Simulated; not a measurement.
# KLaO2, PBE: a self-consistent calculation at fixed positions

Program: an electronic-structure code (development build), plane waves with its own PAW datasets. The cell is strained, with displaced atoms. It was generated, and needn't be a real material.

## Input

Lengths are in Å, energies in eV and positions fractional. Keys for the starting density, mixing and convergence are left out.

```yaml
crystal:
  lattice:
    - [3.652018, -0.001047, 0.008291]
    - [-1.826916, 3.144015, -7.4e-05]
    - [-1.812336, 1.056278, 6.19909]
  atoms:
    - { symbol: K, position: [0.006235, 0.001419, 0.006706] }
    - { symbol: La, position: [0.509339, 0.496107, 0.491864] }
    - { symbol: O, position: [0.212015, 0.748852, 0.717932] }
    - { symbol: O, position: [0.74394, 0.212392, 0.279072] }
kpoints:
  mp_grid: { grid: [6, 6, 3], shift: [0.0, 0.5, 0.5] }
magnetization:
  spin_polarized: false
scf:
  occupations: { method: fermi_dirac }
  lower_state_search: "off"
hamiltonian:
  pseudopotentials: { kind: paw }
  xc: pbe
basis:
  ecutwfc: 420
```

## Result

- Free energy: -8928.0346 eV per cell, -2232.0087 eV per atom (its zero depends on the PAW datasets)
- Energy extrapolated to zero smearing: -8928.0346 eV per cell
- Valence electrons: 32
- k-points at the start of the run: 54
- Spin: not polarised

Electrons near each atom are the smooth valence density's integral over a sphere (radii in Å: K 1.40, La 1.40, O 0.95). The spheres may overlap, only waves up to 11 Å⁻¹ are summed, and the values aren't ionic charges.

| Atom | Electrons |
|---|---|
| K 1 | 7.93 |
| La 2 | 8.28 |
| O 3 | 5.61 |
| O 4 | 5.64 |

Long-wave Fourier components of the smooth valence density, as the integral over the cell of the density times exp(-iG·r), in electrons:

| h k l | d, Å | Re | Im |
|---|---|---|---|
| 0 0 1 | 6.202 | -2.94 | -0.74 |
| 1 0 0 | 3.115 | 1.90 | 0.19 |
| 1 -1 -1 | 3.113 | 0.77 | 0.64 |
| 0 0 2 | 3.101 | 0.80 | -0.15 |
| 0 1 0 | 3.098 | 2.04 | -0.02 |
| 1 -1 0 | 2.993 | 0.14 | -0.64 |
| 1 0 -1 | 2.985 | 0.02 | -1.60 |
| 0 1 1 | 2.980 | 0.01 | -1.15 |
| 1 0 1 | 2.619 | 15.4 | 0.80 |
| 1 -1 -2 | 2.610 | 15.7 | -0.36 |
| 0 1 -1 | 2.601 | 15.3 | 0.95 |
| 1 -1 1 | 2.411 | 4.38 | -0.12 |
| 0 1 2 | 2.404 | 3.40 | -0.41 |
| 1 0 -2 | 2.401 | 3.53 | 0.85 |

This state isn't known to be the ground state.
